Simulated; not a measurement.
# Pb2Ti2O6, PBE +U: a self-consistent calculation at fixed positions

Program: an electronic-structure code (development build), plane waves with its own PAW datasets. The cell matches entry 9011192 of the Crystallography Open Database, at 0.973 times its volume per atom.

## Input

Lengths are in Å, energies in eV and positions fractional. Keys for the starting density, mixing and convergence are left out.

```yaml
crystal:
  lattice:
    - [3.86928358, 0.0, 4.11798785]
    - [0.0, 3.86928358, 0.0]
    - [3.86928358, 0.0, -4.11798785]
  atoms:
    - { symbol: Pb, position: [0.0, 0.0, 0.0] }
    - { symbol: Pb, position: [0.5, 0.0, 0.5] }
    - { symbol: Ti, position: [0.0195, 0.5, 0.4805] }
    - { symbol: Ti, position: [0.5195, 0.5, 0.9805] }
    - { symbol: O, position: [0.307, 0.5, 0.193] }
    - { symbol: O, position: [0.807, 0.5, 0.693] }
    - { symbol: O, position: [0.0585, 0.0, 0.4415] }
    - { symbol: O, position: [0.5585, 0.0, 0.9415] }
    - { symbol: O, position: [0.3085, 0.5, 0.6915] }
    - { symbol: O, position: [0.8085, 0.5, 0.1915] }
kpoints:
  mp_grid: { grid: [3, 5, 3], shift: [0.5, 0.5, 0.5] }
magnetization:
  spin_polarized: true
scf:
  occupations: { method: fermi_dirac }
hamiltonian:
  pseudopotentials: { kind: paw }
  xc: pbe
  hubbard:
    projectors: all-electron-ortho-atomic
    sites: [{ species: Ti, l: d, u_eff: 2.65 }]
basis:
  ecutwfc: 420
```

## Result

- Free energy: -32220.1464 eV per cell, -3222.0146 eV per atom (its zero depends on the PAW datasets)
- Energy extrapolated to zero smearing: -32220.1464 eV per cell
- Valence electrons: 88
- k-points at the start of the run: 12
- Spin: collinear, with every site's spin moment under 0.01 μB

Electrons near each atom are the smooth valence density's integral over a sphere (radii in Å: Pb 1.40, Ti 1.40, O 0.95). The spheres may overlap, only waves up to 11 Å⁻¹ are summed, and the values aren't ionic charges.

| Atom | Electrons |
|---|---|
| Pb 1 | 11.87 |
| Pb 2 | 11.87 |
| Ti 3 | 12.14 |
| Ti 4 | 12.14 |
| O 5 | 5.73 |
| O 6 | 5.73 |
| O 7 | 5.74 |
| O 8 | 5.74 |
| O 9 | 5.74 |
| O 10 | 5.74 |

Long-wave Fourier components of the smooth valence density, as its integral over the cell times exp(-iG·r), in electrons:

| h k l | d, Å | Re | Im |
|---|---|---|---|
| 1 0 -1 | 4.118 | -5.34 | 11.2 |
| 0 1 0 | 3.869 | -8.60 | 0.00 |
| 1 0 1 | 3.869 | -8.60 | 0.00 |
| 0 0 2 | 2.820 | 20.7 | -2.36 |
| 1 1 -1 | 2.820 | 20.7 | 2.37 |
| 1 -1 -1 | 2.820 | 20.7 | 2.37 |
| 2 0 0 | 2.820 | 20.7 | 2.36 |
| 1 1 1 | 2.736 | 18.2 | 0.00 |
| 1 -1 1 | 2.736 | 18.2 | 0.00 |
| 0 1 2 | 2.279 | 15.8 | 11.7 |
| 0 1 -2 | 2.279 | 15.8 | -11.7 |
| 2 1 0 | 2.279 | 15.8 | -11.7 |
| 2 -1 0 | 2.279 | 15.8 | -11.7 |
| 2 0 -2 | 2.059 | 19.8 | -23.7 |

This state isn't known to be the ground state.
